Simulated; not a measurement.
# Co2F5, PBE: a self-consistent calculation at fixed positions

Program: an electronic-structure code (development build), plane waves with its own PAW datasets. The cell is a crystal's, with a point defect. It was generated, and needn't be a real material.

## Input

Lengths are in Å, energies in eV and positions fractional. Keys for the starting density, mixing and convergence are left out.

```yaml
crystal:
  lattice:
    - [5.037868, 0.071414, 0.075374]
    - [-2.457088, 4.187646, 0.042637]
    - [-2.430394, 1.45566, 4.517309]
  atoms:
    - { symbol: Co, position: [0.007863, 0.969059, 0.966867] }
    - { symbol: Co, position: [0.480006, 0.506626, 0.510347] }
    - { symbol: F, position: [0.126668, 0.280027, 0.221399] }
    - { symbol: F, position: [0.769363, 0.664199, 0.236556] }
    - { symbol: F, position: [0.358933, 0.912278, 0.250203] }
    - { symbol: F, position: [0.878342, 0.802926, 0.718653] }
    - { symbol: F, position: [0.651061, 0.086851, 0.746736] }
kpoints:
  mp_grid: { grid: [4, 5, 4], shift: [0.0, 0.0, 0.5] }
magnetization:
  spin_polarized: false
scf:
  occupations: { method: fermi_dirac }
  lower_state_search: "off"
hamiltonian:
  pseudopotentials: { kind: paw }
  xc: pbe
basis:
  ecutwfc: 420
```

## Result

- Free energy: -14288.4629 eV per cell, -2041.2090 eV per atom (its zero depends on the PAW datasets)
- Energy extrapolated to zero smearing: -14288.3227 eV per cell
- Valence electrons: 69
- k-points at the start of the run: 40
- Spin: not polarised

Electrons near each atom are the smooth valence density's integral over a sphere (radii in Å: Co 1.39, F 0.96). The spheres may overlap, only waves up to 11 Å⁻¹ are summed, and the values aren't ionic charges.

| Atom | Electrons |
|---|---|
| Co 1 | 18.23 |
| Co 2 | 16.20 |
| F 3 | 6.63 |
| F 4 | 6.65 |
| F 5 | 6.68 |
| F 6 | 6.83 |
| F 7 | 6.66 |

Long-wave Fourier components of the smooth valence density, as its integral over the cell times exp(-iG·r), in electrons:

| h k l | d, Å | Re | Im |
|---|---|---|---|
| 0 0 1 | 4.524 | 0.01 | -2.57 |
| 1 0 0 | 4.222 | 2.10 | 3.85 |
| 1 -1 -1 | 4.067 | -0.51 | -5.28 |
| 0 1 0 | 3.988 | 7.82 | 8.24 |
| 0 1 1 | 3.644 | 24.7 | 8.30 |
| 1 -1 0 | 3.625 | 28.4 | -2.05 |
| 1 0 -1 | 3.607 | 37.7 | -1.65 |
| 1 0 1 | 2.742 | 13.3 | 1.32 |
| 1 -1 -2 | 2.649 | 18.8 | 0.47 |
| 0 1 -1 | 2.598 | 22.1 | -6.37 |
| 2 -1 -1 | 2.517 | 8.49 | 3.01 |
| 1 1 0 | 2.486 | 10.8 | 2.36 |
| 1 -2 -1 | 2.427 | 12.1 | -10.5 |
| 0 1 2 | 2.322 | -7.21 | 4.34 |

This state isn't known to be the ground state.
